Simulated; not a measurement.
# Sb4Ag2Ce2, PBEsol +U: a self-consistent calculation at fixed positions

Program: an electronic-structure code (development build), plane waves with its own PAW datasets. The cell is a slab in vacuum. It was generated, and needn't be a real material.

## Input

Lengths are in Å, energies in eV and positions fractional. Keys for the starting density, mixing and convergence are left out.

```yaml
crystal:
  lattice:
    - [11.116706, 0.0, 0.0]
    - [0.231149, -4.482726, 0.0]
    - [0.0, 0.0, 19.26817029]
  atoms:
    - { symbol: Sb, position: [0.003303, 0.251872, 0.44290207] }
    - { symbol: Sb, position: [0.00378, 0.737488, 0.55885796] }
    - { symbol: Ag, position: [0.49951, 0.266454, 0.44175289] }
    - { symbol: Ag, position: [0.503269, 0.724691, 0.55154401] }
    - { symbol: Sb, position: [0.677457, 0.242668, 0.55501116] }
    - { symbol: Sb, position: [0.329187, 0.737373, 0.44114204] }
    - { symbol: Ce, position: [0.2464, 0.234643, 0.55516217] }
    - { symbol: Ce, position: [0.765011, 0.759967, 0.44151913] }
kpoints:
  mp_grid: { grid: [2, 4, 1], shift: [0.5, 0.0, 0.0] }
magnetization:
  spin_polarized: false
scf:
  occupations: { method: fermi_dirac }
hamiltonian:
  pseudopotentials: { kind: paw }
  xc: pbesol
  hubbard:
    projectors: all-electron-ortho-atomic
    sites: [{ species: Ce, l: f, u_eff: 4.54 }]
efield:
  axis: 3
  dipole_correction: true
basis:
  ecutwfc: 420
```

## Result

- Free energy: -53640.8059 eV per cell, -6705.1007 eV per atom (its zero depends on the PAW datasets)
- Energy extrapolated to zero smearing: -53640.6267 eV per cell
- Valence electrons: 122
- k-points at the start of the run: 4
- Spin: not polarised

Electrons near each atom are the smooth valence density's integral over a sphere (radii in Å: Sb 1.40, Ag 1.40, Ce 1.40). The spheres may overlap, only waves up to 11 Å⁻¹ are summed, and the values aren't ionic charges.

| Atom | Electrons |
|---|---|
| Sb 1 | 12.98 |
| Sb 2 | 12.97 |
| Ag 3 | 17.98 |
| Ag 4 | 17.98 |
| Sb 5 | 13.03 |
| Sb 6 | 13.05 |
| Ce 7 | 9.23 |
| Ce 8 | 9.23 |

Eigenvalues of the Hubbard occupation matrices (for one spin):

- Ce 7 4f: 0.00 0.00 0.00 0.01 0.01 0.01 0.56
- Ce 8 4f: 0.00 0.00 0.00 0.00 0.01 0.01 0.56

Long-wave Fourier components of the smooth valence density, as the integral over the cell of the density times exp(-iG·r), in electrons:

| h k l | d, Å | Re | Im |
|---|---|---|---|
| 0 0 1 | 19.268 | -113 | -1.15 |
| 1 0 0 | 11.102 | -20.0 | -0.09 |
| 0 0 2 | 9.634 | 86.8 | 1.80 |
| 1 0 1 | 9.619 | 17.0 | 0.97 |
| 1 0 -1 | 9.619 | 20.6 | -0.89 |
| 1 0 2 | 7.276 | -12.0 | -1.37 |
| 1 0 -2 | 7.276 | -18.9 | 1.54 |
| 0 0 3 | 6.423 | -51.5 | -1.66 |
| 1 0 3 | 5.559 | 5.69 | 1.07 |
| 1 0 -3 | 5.559 | 15.3 | -1.57 |
| 2 0 0 | 5.551 | 26.9 | 0.12 |
| 2 0 1 | 5.334 | -17.0 | -0.56 |
| 2 0 -1 | 5.334 | -33.3 | 0.55 |
| 0 0 4 | 4.817 | 14.8 | 0.73 |

This state isn't known to be the ground state. Spin polarisation was switched off, and a magnetic state may lie much lower.
